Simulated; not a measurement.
# Zn2Fe4O8, PBE +U: a self-consistent calculation at fixed positions

Program: an electronic-structure code (development build), plane waves with its own PAW datasets. The cell is strained, with displaced atoms. It was generated, and needn't be a real material.

## Input

Lengths are in Å, energies in eV and positions fractional. Keys for the starting density, mixing and convergence are left out.

```yaml
crystal:
  lattice:
    - [0.005891, 4.197745, 4.217531]
    - [4.192837, 0.017044, 4.206379]
    - [4.205201, 4.198957, 0.00468]
  atoms:
    - { symbol: Zn, position: [0.983684, 0.013645, 0.006267] }
    - { symbol: Zn, position: [0.273461, 0.295681, 0.247153] }
    - { symbol: Fe, position: [0.617331, 0.641843, 0.607783] }
    - { symbol: Fe, position: [0.135654, 0.583699, 0.651241] }
    - { symbol: Fe, position: [0.635943, 0.617576, 0.125038] }
    - { symbol: Fe, position: [0.663714, 0.077889, 0.618794] }
    - { symbol: O, position: [0.371792, 0.391847, 0.380191] }
    - { symbol: O, position: [0.407805, 0.88092, 0.86249] }
    - { symbol: O, position: [0.376129, 0.409295, 0.849765] }
    - { symbol: O, position: [0.867326, 0.392941, 0.862185] }
    - { symbol: O, position: [0.887606, 0.352999, 0.372024] }
    - { symbol: O, position: [0.873694, 0.886884, 0.81166] }
    - { symbol: O, position: [0.431234, 0.86367, 0.341264] }
    - { symbol: O, position: [0.839424, 0.901246, 0.36653] }
kpoints:
  mp_grid: { grid: [4, 4, 4], shift: [0.0, 0.5, 0.5] }
magnetization:
  spin_polarized: true
scf:
  occupations: { method: fermi_dirac }
hamiltonian:
  pseudopotentials: { kind: paw }
  xc: pbe
  hubbard:
    projectors: all-electron-ortho-atomic
    sites: [{ species: Fe, l: d, u_eff: 5.6 }]
basis:
  ecutwfc: 420
```

## Result

- Free energy: -29085.2698 eV per cell, -2077.5193 eV per atom (its zero depends on the PAW datasets)
- Energy extrapolated to zero smearing: -29085.2698 eV per cell
- Valence electrons: 136
- k-points at the start of the run: 32
- Spin: collinear
- Total spin moment of the cell: about 0.0 μB

Electrons near each atom are the smooth valence density's integral over a sphere (radii in Å: Zn 1.40, Fe 1.40, O 0.95). The spheres may overlap, only waves up to 11 Å⁻¹ are summed, and the values aren't ionic charges. The spin moments are the program's own, from other spheres that don't overlap.

| Atom | Electrons | Spin moment, μB |
|---|---|---|
| Zn 1 | 12.21 | 0.01 |
| Zn 2 | 12.82 | -0.02 |
| Fe 3 | 15.72 | 3.84 |
| Fe 4 | 15.88 | -3.76 |
| Fe 5 | 15.64 | -3.88 |
| Fe 6 | 16.65 | 3.56 |
| O 7 | 5.92 | -0.13 |
| O 8 | 5.74 | 0.12 |
| O 9 | 5.75 | -0.02 |
| O 10 | 5.79 | -0.13 |
| O 11 | 5.69 | 0.05 |
| O 12 | 5.85 | -0.01 |
| O 13 | 5.71 | -0.04 |
| O 14 | 5.84 | 0.17 |

Long-wave Fourier components of the smooth valence density, as the integral over the cell of the density times exp(-iG·r), in electrons:

| h k l | d, Å | Re | Im |
|---|---|---|---|
| 1 1 1 | 4.859 | -5.94 | -12.2 |
| 0 0 1 | 4.851 | -10.5 | 9.96 |
| 1 0 0 | 4.849 | -11.0 | 14.7 |
| 0 1 0 | 4.832 | -11.2 | 9.87 |
| 1 1 0 | 4.210 | -4.41 | 4.18 |
| 0 1 1 | 4.196 | -4.90 | 0.56 |
| 1 0 1 | 4.190 | 2.59 | 1.62 |
| 2 1 1 | 2.975 | 15.2 | -6.96 |
| 1 0 -1 | 2.974 | 15.4 | -6.62 |
| 1 1 2 | 2.971 | 17.1 | -7.72 |
| 1 2 1 | 2.970 | 14.9 | -7.63 |
| 0 1 -1 | 2.964 | 15.4 | -2.26 |
| 1 -1 0 | 2.958 | 18.5 | 18.8 |
| 2 1 0 | 2.539 | 26.8 | 23.5 |

This state isn't known to be the ground state.
